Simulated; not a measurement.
# B2, PBE: a self-consistent calculation at fixed positions

Program: an electronic-structure code (development build), plane waves with its own PAW datasets. The system is an isolated atom, molecule or cluster in a periodic box.

## Input

Lengths are in Å, energies in eV and positions fractional. Keys for the starting density, mixing and convergence are left out.

```yaml
crystal:
  lattice:
    - [7.881254, 0.0, 0.0]
    - [0.0, 8.863483, 0.0]
    - [0.0, 0.0, 10.356934]
  atoms:
    - { symbol: B, position: [0.312602, 0.911818, 0.122241] }
    - { symbol: B, position: [0.165575, 0.007152, 0.044012] }
kpoints:
  mp_grid: { grid: [1, 1, 1], shift: [0.0, 0.0, 0.0] }
magnetization:
  spin_polarized: false
scf:
  occupations: { method: fermi_dirac }
  lower_state_search: "off"
hamiltonian:
  pseudopotentials: { kind: paw }
  xc: pbe
basis:
  ecutwfc: 420
```

## Result

- Free energy: -302.1100 eV per cell, -151.0550 eV per atom (its zero depends on the PAW datasets)
- Energy extrapolated to zero smearing: -301.9435 eV per cell
- Valence electrons: 6
- k-points at the start of the run: 1
- Spin: not polarised

Electrons near each atom are the smooth valence density's integral over a sphere (radii in Å: B 1.15). The spheres may overlap, only waves up to 11 Å⁻¹ are summed, and the values aren't ionic charges.

| Atom | Electrons |
|---|---|
| B 1 | 2.29 |
| B 2 | 2.29 |

Long-wave Fourier components of the smooth valence density, as its integral over the cell times exp(-iG·r), in electrons:

| h k l | d, Å | Re | Im |
|---|---|---|---|
| 0 0 1 | 10.357 | 4.64 | -2.67 |
| 0 1 0 | 8.864 | 4.96 | 1.29 |
| 1 0 0 | 7.881 | 0.32 | -4.66 |
| 0 1 1 | 6.734 | 4.76 | -1.31 |
| 0 1 -1 | 6.734 | 3.03 | 2.97 |
| 1 0 1 | 6.272 | -1.61 | -3.31 |
| 1 0 -1 | 6.272 | 2.62 | -3.90 |
| 1 1 0 | 5.890 | 1.46 | -4.37 |
| 1 -1 0 | 5.890 | -0.63 | -3.36 |
| 0 0 2 | 5.178 | 1.93 | -3.32 |
| 1 1 1 | 5.120 | -0.79 | -3.90 |
| 1 1 -1 | 5.120 | 3.22 | -2.86 |
| 1 -1 1 | 5.120 | -1.55 | -1.81 |
| 1 -1 -1 | 5.120 | 1.25 | -3.56 |

This state isn't known to be the ground state.
